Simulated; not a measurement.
# Dy2Pt4, a composed functional: a self-consistent calculation at fixed positions

Program: an electronic-structure code (development build), plane waves with its own PAW datasets. The cell is a known structure type with other elements put in, at an estimated volume. It was generated, and needn't be a real material.

## Input

Lengths are in Å, energies in eV and positions fractional. Keys for the starting density, mixing and convergence are left out.

```yaml
crystal:
  lattice:
    - [0.0, 3.789202, 3.789202]
    - [3.789202, 0.0, 3.789202]
    - [3.789202, 3.789202, 0.0]
  atoms:
    - { symbol: Dy, position: [0.0, 0.0, 0.0] }
    - { symbol: Dy, position: [0.25, 0.25, 0.25] }
    - { symbol: Pt, position: [0.625, 0.625, 0.625] }
    - { symbol: Pt, position: [0.125, 0.625, 0.625] }
    - { symbol: Pt, position: [0.625, 0.625, 0.125] }
    - { symbol: Pt, position: [0.625, 0.125, 0.625] }
kpoints:
  mp_grid: { grid: [3, 3, 3], shift: [0, 0, 0] }
magnetization:
  spin_polarized: false
scf:
  occupations: { method: fermi_dirac, width: 0.0602 }
hamiltonian:
  pseudopotentials: { kind: paw }
  xc: { preset: r2scan0, exx: 0.359 }
basis:
  ecutwfc: 500
```

## Result

The hybrid ran on the mesh above. Its free energy and density were then corrected to a 4×4×4 mesh, by adding the change that an r2SCAN run showed between the two meshes.

- Free energy: -71346.4944 eV per cell, -11891.0824 eV per atom (its zero depends on the PAW datasets)
- Valence electrons: 112
- Spin: not polarised

Electrons near each atom are the smooth valence density's integral over a sphere (radii in Å: Dy 1.40, Pt 1.40). The spheres may overlap, only waves up to 11 Å⁻¹ are summed, and the values aren't ionic charges.

| Atom | Electrons |
|---|---|
| Dy 1 | 18.02 |
| Dy 2 | 18.02 |
| Pt 3 | 17.29 |
| Pt 4 | 17.29 |
| Pt 5 | 17.29 |
| Pt 6 | 17.29 |

Long-wave Fourier components of the smooth valence density, as its integral over the cell times exp(-iG·r), in electrons:

| h k l | d, Å | Re | Im |
|---|---|---|---|
| 0 0 1 | 4.375 | -4.29 | 4.29 |
| 0 1 0 | 4.375 | -4.29 | 4.29 |
| 1 0 0 | 4.375 | -4.28 | 4.29 |
| 1 1 1 | 4.375 | -4.29 | -4.28 |
| 0 1 -1 | 2.679 | 23.4 | 0.00 |
| 1 0 -1 | 2.679 | 23.4 | 0.00 |
| 1 1 2 | 2.679 | 23.4 | 0.00 |
| 1 2 1 | 2.679 | 23.4 | 0.00 |
| 1 -1 0 | 2.679 | 23.4 | 0.00 |
| 2 1 1 | 2.679 | 23.4 | 0.00 |
| 0 1 2 | 2.285 | 21.5 | 21.5 |
| 0 2 1 | 2.285 | 21.5 | 21.5 |
| 1 0 2 | 2.285 | 21.5 | 21.5 |
| 1 1 -1 | 2.285 | 21.4 | -21.4 |

This state isn't known to be the ground state.
